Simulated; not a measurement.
# Se8Sr4Ge2, PBE: a self-consistent calculation at fixed positions

Program: an electronic-structure code (development build), plane waves with its own PAW datasets. The cell is strained, with displaced atoms. It was generated, and needn't be a real material.

## Input

Lengths are in Å, energies in eV and positions fractional. Keys for the starting density, mixing and convergence are left out.

```yaml
crystal:
  lattice:
    - [-10.340254, -0.000551, -8.0e-05]
    - [-0.000253, -5.299983, 3.72588]
    - [0.000311, 5.300025, 3.725939]
  atoms:
    - { symbol: Se, position: [0.442065, 0.119975, 0.604392] }
    - { symbol: Se, position: [0.543045, 0.549103, 0.124659] }
    - { symbol: Se, position: [0.088416, 0.185021, 0.566105] }
    - { symbol: Se, position: [0.952132, 0.530313, 0.167522] }
    - { symbol: Sr, position: [0.767137, 0.384594, 0.722454] }
    - { symbol: Sr, position: [0.266533, 0.727216, 0.337513] }
    - { symbol: Se, position: [0.766349, 0.821757, 0.752037] }
    - { symbol: Se, position: [0.249756, 0.717331, 0.849767] }
    - { symbol: Ge, position: [0.741208, 0.724502, 0.34044] }
    - { symbol: Ge, position: [0.246141, 0.292974, 0.713708] }
    - { symbol: Se, position: [0.737298, 0.101317, 0.270861] }
    - { symbol: Se, position: [0.241927, 0.228358, 0.08907] }
    - { symbol: Sr, position: [0.98745, 0.036315, 0.035048] }
    - { symbol: Sr, position: [0.491769, 0.93396, 0.990038] }
kpoints:
  mp_grid: { grid: [2, 3, 3], shift: [0.0, 0.0, 0.0] }
magnetization:
  spin_polarized: false
scf:
  occupations: { method: fermi_dirac }
  lower_state_search: "off"
hamiltonian:
  pseudopotentials: { kind: paw }
  xc: pbe
basis:
  ecutwfc: 420
```

## Result

- Free energy: -66533.6418 eV per cell, -4752.4030 eV per atom (its zero depends on the PAW datasets)
- Energy extrapolated to zero smearing: -66533.6355 eV per cell
- Valence electrons: 196
- k-points at the start of the run: 10
- Spin: not polarised

Electrons near each atom are the smooth valence density's integral over a sphere (radii in Å: Se 1.40, Sr 1.40, Ge 1.40). The spheres may overlap, only waves up to 11 Å⁻¹ are summed, and the values aren't ionic charges.

| Atom | Electrons |
|---|---|
| Se 1 | 15.08 |
| Se 2 | 14.98 |
| Se 3 | 15.60 |
| Se 4 | 14.95 |
| Sr 5 | 8.04 |
| Sr 6 | 8.00 |
| Se 7 | 15.08 |
| Se 8 | 15.04 |
| Ge 9 | 12.73 |
| Ge 10 | 13.73 |
| Se 11 | 15.06 |
| Se 12 | 15.08 |
| Sr 13 | 8.06 |
| Sr 14 | 8.08 |

Long-wave Fourier components of the smooth valence density, as the integral over the cell of the density times exp(-iG·r), in electrons:

| h k l | d, Å | Re | Im |
|---|---|---|---|
| 1 0 0 | 10.340 | -0.71 | -4.91 |
| 0 0 1 | 6.096 | 12.4 | -2.58 |
| 0 1 0 | 6.096 | 7.81 | -7.61 |
| 0 1 -1 | 5.300 | -22.6 | 1.58 |
| 1 0 -1 | 5.252 | -27.1 | -4.46 |
| 1 1 0 | 5.252 | -33.1 | -7.85 |
| 1 -1 0 | 5.251 | 22.3 | 10.2 |
| 1 0 1 | 5.251 | 22.5 | -10.2 |
| 2 0 0 | 5.170 | -38.7 | -0.25 |
| 1 1 -1 | 4.717 | 16.1 | 8.43 |
| 1 -1 1 | 4.716 | 2.64 | 8.73 |
| 2 0 -1 | 3.943 | 12.4 | 18.7 |
| 2 1 0 | 3.943 | -13.5 | -10.2 |
| 2 -1 0 | 3.943 | 3.67 | 11.9 |

This state isn't known to be the ground state.
